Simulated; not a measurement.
# Fe4O4Cl4, r2SCAN +U: a self-consistent calculation at fixed positions

Program: an electronic-structure code (development build), plane waves with its own PAW datasets. The cell matches entry 1010309 of the Crystallography Open Database, at 1.038 times its volume per atom.

## Input

Lengths are in Å, energies in eV and positions fractional. Keys for the starting density, mixing and convergence are left out.

```yaml
crystal:
  lattice:
    - [7.59403968, 0.0, 0.0]
    - [0.0, 8.04968206, 0.0]
    - [0.0, 0.0, 3.34137746]
  atoms:
    - { symbol: Fe, position: [0.0, 0.097, 0.5] }
    - { symbol: Fe, position: [0.5, 0.097, 0.5] }
    - { symbol: Fe, position: [0.25, 0.903, 0.0] }
    - { symbol: Fe, position: [0.75, 0.903, 0.0] }
    - { symbol: O, position: [0.0, 0.917, 0.0] }
    - { symbol: O, position: [0.5, 0.917, 0.0] }
    - { symbol: O, position: [0.25, 0.083, 0.5] }
    - { symbol: O, position: [0.75, 0.083, 0.5] }
    - { symbol: Cl, position: [0.0, 0.305, 0.0] }
    - { symbol: Cl, position: [0.5, 0.305, 0.0] }
    - { symbol: Cl, position: [0.25, 0.695, 0.5] }
    - { symbol: Cl, position: [0.75, 0.695, 0.5] }
kpoints:
  mp_grid: { grid: [3, 3, 5], shift: [0.5, 0.5, 0.0] }
magnetization:
  spin_polarized: true
scf:
  occupations: { method: fermi_dirac }
hamiltonian:
  pseudopotentials: { kind: paw }
  xc: r2scan
  hubbard:
    projectors: all-electron-ortho-atomic
    sites:
      - { species: Fe, l: d, u_eff: 3.82 }
      - { species: O, l: p, u_eff: 5.26 }
basis:
  ecutwfc: 500
```

## Result

- Free energy: -24545.0256 eV per cell, -2045.4188 eV per atom (its zero depends on the PAW datasets)
- Energy extrapolated to zero smearing: -24545.0256 eV per cell
- Valence electrons: 116
- k-points at the start of the run: 23 (the crystal's symmetry wasn't imposed)
- Spin: collinear
- Total spin moment of the cell: about 0.0 μB

Electrons near each atom are the smooth valence density's integral over a sphere (radii in Å: Fe 1.40, O 0.95, Cl 1.28). The spheres may overlap, only waves up to 11 Å⁻¹ are summed, and the values aren't ionic charges. The spin moments are the program's own, from other spheres that don't overlap.

| Atom | Electrons | Spin moment, μB |
|---|---|---|
| Fe 1 | 15.58 | 3.95 |
| Fe 2 | 15.58 | -3.95 |
| Fe 3 | 15.58 | 3.95 |
| Fe 4 | 15.58 | -3.95 |
| O 5 | 5.86 | 0.13 |
| O 6 | 5.86 | -0.13 |
| O 7 | 5.86 | 0.13 |
| O 8 | 5.86 | -0.13 |
| Cl 9 | 6.26 | 0.21 |
| Cl 10 | 6.26 | -0.21 |
| Cl 11 | 6.26 | 0.21 |
| Cl 12 | 6.26 | -0.21 |

Long-wave Fourier components of the smooth valence density, as its integral over the cell times exp(-iG·r), in electrons:

| h k l | d, Å | Re | Im |
|---|---|---|---|
| 0 1 0 | 8.050 | 60.3 | 0.00 |
| 0 2 0 | 4.025 | 12.9 | 0.00 |
| 2 1 0 | 3.434 | 0.00 | -32.7 |
| 2 -1 0 | 3.434 | 0.00 | 32.6 |
| 0 1 1 | 3.086 | 0.00 | 21.2 |
| 0 1 -1 | 3.086 | 0.00 | 21.2 |
| 2 2 0 | 2.762 | 0.00 | -17.2 |
| 2 -2 0 | 2.762 | 0.00 | 17.2 |
| 0 3 0 | 2.683 | -0.61 | 0.00 |
| 0 2 1 | 2.571 | 0.00 | 58.9 |
| 0 2 -1 | 2.571 | 0.00 | 58.9 |
| 2 0 1 | 2.508 | -13.4 | 0.00 |
| 2 0 -1 | 2.508 | -13.4 | 0.00 |
| 2 1 1 | 2.395 | -21.3 | 0.00 |

This state isn't known to be the ground state.
